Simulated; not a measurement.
# Zr2Al4Sn5, LDA: a self-consistent calculation at fixed positions

Program: an electronic-structure code (development build), plane waves with its own PAW datasets. The cell is a known structure type with other elements put in, at an estimated volume. It was generated, and needn't be a real material.

## Input

Lengths are in Å, energies in eV and positions fractional. Keys for the starting density, mixing and convergence are left out.

```yaml
crystal:
  lattice:
    - [4.038428, 0.0, 0.0]
    - [-2.019214, 3.497394, 0.0]
    - [-2.019214, 1.165798, 16.594529]
  atoms:
    - { symbol: Zr, position: [0.6298, 0.3702, 0.8894] }
    - { symbol: Al, position: [0.1752, 0.8248, 0.5256] }
    - { symbol: Al, position: [0.352, 0.648, 0.056] }
    - { symbol: Sn, position: [0.0, 0.0, 0.0] }
    - { symbol: Sn, position: [0.266, 0.734, 0.798] }
    - { symbol: Al, position: [0.0696, 0.9304, 0.2088] }
    - { symbol: Zr, position: [0.8984, 0.1016, 0.6952] }
    - { symbol: Sn, position: [0.5303, 0.4697, 0.5909] }
    - { symbol: Sn, position: [0.3993, 0.6007, 0.1979] }
    - { symbol: Al, position: [0.4502, 0.5498, 0.3506] }
    - { symbol: Sn, position: [0.1283, 0.8717, 0.3849] }
kpoints:
  mp_grid: { grid: [5, 5, 1], shift: [0.5, 0.5, 0.5] }
magnetization:
  spin_polarized: false
scf:
  occupations: { method: fermi_dirac }
  lower_state_search: "off"
hamiltonian:
  pseudopotentials: { kind: paw }
  xc: lda
basis:
  ecutwfc: 420
```

## Result

- Free energy: -39600.6631 eV per cell, -3600.0603 eV per atom (its zero depends on the PAW datasets)
- Energy extrapolated to zero smearing: -39600.6127 eV per cell
- Valence electrons: 106
- k-points at the start of the run: 9
- Spin: not polarised

Electrons near each atom are the smooth valence density's integral over a sphere (radii in Å: Zr 1.40, Al 1.40, Sn 1.40). The spheres may overlap, only waves up to 11 Å⁻¹ are summed, and the values aren't ionic charges.

| Atom | Electrons |
|---|---|
| Zr 1 | 10.06 |
| Al 2 | 2.37 |
| Al 3 | 2.47 |
| Sn 4 | 12.72 |
| Sn 5 | 12.68 |
| Al 6 | 2.61 |
| Zr 7 | 10.01 |
| Sn 8 | 12.69 |
| Sn 9 | 13.09 |
| Al 10 | 2.59 |
| Sn 11 | 12.92 |

Long-wave Fourier components of the smooth valence density, as its integral over the cell times exp(-iG·r), in electrons:

| h k l | d, Å | Re | Im |
|---|---|---|---|
| 0 0 1 | 16.595 | 4.30 | 11.3 |
| 0 0 2 | 8.297 | -6.05 | 3.09 |
| 0 0 3 | 5.532 | 4.21 | 4.48 |
| 0 0 4 | 4.149 | -5.28 | 4.13 |
| 0 1 0 | 3.489 | -1.21 | 12.6 |
| 1 0 0 | 3.489 | -1.21 | -12.6 |
| 1 -1 -1 | 3.489 | -1.21 | 12.6 |
| 0 1 1 | 3.463 | 13.2 | -2.30 |
| 1 0 -1 | 3.463 | 13.2 | 2.30 |
| 1 -1 0 | 3.463 | 13.2 | -2.29 |
| 0 1 -1 | 3.367 | -5.49 | -0.96 |
| 1 0 1 | 3.367 | -5.49 | 0.96 |
| 1 -1 -2 | 3.367 | -5.47 | -0.95 |
| 0 0 5 | 3.319 | 30.7 | 4.97 |

This state isn't known to be the ground state.
